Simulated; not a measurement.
# Ga2F8K4, r2SCAN: a self-consistent calculation at fixed positions

Program: an electronic-structure code (development build), plane waves with its own PAW datasets. The cell is a known structure type with other elements put in, at an estimated volume. It was generated, and needn't be a real material.

## Input

Lengths are in Å, energies in eV and positions fractional. Keys for the starting density, mixing and convergence are left out.

```yaml
crystal:
  lattice:
    - [3.649582, 0.0, 0.0]
    - [0.0, 10.467274, 0.0]
    - [-0.272361, 0.0, 6.263273]
  atoms:
    - { symbol: Ga, position: [0.0, 0.0, 0.0] }
    - { symbol: Ga, position: [0.0, 0.5, 0.5] }
    - { symbol: F, position: [0.5671, 0.45, 0.268] }
    - { symbol: F, position: [0.4329, 0.95, 0.232] }
    - { symbol: F, position: [0.4329, 0.55, 0.732] }
    - { symbol: F, position: [0.5671, 0.05, 0.768] }
    - { symbol: K, position: [0.5137, 0.1825, 0.423] }
    - { symbol: K, position: [0.4863, 0.6825, 0.077] }
    - { symbol: K, position: [0.4863, 0.8175, 0.577] }
    - { symbol: K, position: [0.5137, 0.3175, 0.923] }
    - { symbol: F, position: [0.0073, 0.1881, 0.1283] }
    - { symbol: F, position: [0.9927, 0.6881, 0.3717] }
    - { symbol: F, position: [0.9927, 0.8119, 0.8717] }
    - { symbol: F, position: [0.0073, 0.3119, 0.6283] }
kpoints:
  mp_grid: { grid: [5, 2, 3], shift: [0.0, 0.0, 0.0] }
magnetization:
  spin_polarized: false
scf:
  occupations: { method: gaussian, width: 0.1565 }
  lower_state_search: "off"
hamiltonian:
  pseudopotentials: { kind: paw }
  xc: r2scan
basis:
  ecutwfc: 500
```

## Result

- Free energy: -20241.1205 eV per cell, -1445.7943 eV per atom (its zero depends on the PAW datasets)
- Energy extrapolated to zero smearing: -20241.0991 eV per cell
- Valence electrons: 118
- k-points at the start of the run: 16
- Spin: not polarised

Electrons near each atom are the smooth valence density's integral over a sphere (radii in Å: Ga 1.40, F 0.96, K 1.40). The spheres may overlap, only waves up to 11 Å⁻¹ are summed, and the values aren't ionic charges.

| Atom | Electrons |
|---|---|
| Ga 1 | 11.64 |
| Ga 2 | 11.64 |
| F 3 | 6.68 |
| F 4 | 6.68 |
| F 5 | 6.68 |
| F 6 | 6.68 |
| K 7 | 7.89 |
| K 8 | 7.89 |
| K 9 | 7.89 |
| K 10 | 7.89 |
| F 11 | 6.72 |
| F 12 | 6.72 |
| F 13 | 6.72 |
| F 14 | 6.72 |

Long-wave Fourier components of the smooth valence density, as its integral over the cell times exp(-iG·r), in electrons:

| h k l | d, Å | Re | Im |
|---|---|---|---|
| 0 1 1 | 5.375 | 21.6 | 0.00 |
| 0 1 -1 | 5.375 | 21.6 | 0.00 |
| 0 2 0 | 5.234 | 5.68 | 0.00 |
| 0 2 1 | 4.016 | -6.85 | 0.00 |
| 0 2 -1 | 4.016 | 6.85 | 0.00 |
| 1 0 0 | 3.646 | -1.92 | 0.00 |
| 1 1 0 | 3.443 | 3.79 | 0.00 |
| 1 -1 0 | 3.443 | -3.79 | 0.00 |
| 0 0 2 | 3.132 | 7.15 | 0.00 |
| 1 1 -1 | 3.071 | 38.1 | 0.00 |
| 1 -1 -1 | 3.071 | 38.1 | 0.00 |
| 0 3 1 | 3.048 | 22.7 | 0.00 |
| 0 3 -1 | 3.048 | 22.7 | 0.00 |
| 0 1 2 | 3.000 | -3.76 | 0.00 |

This state isn't known to be the ground state.
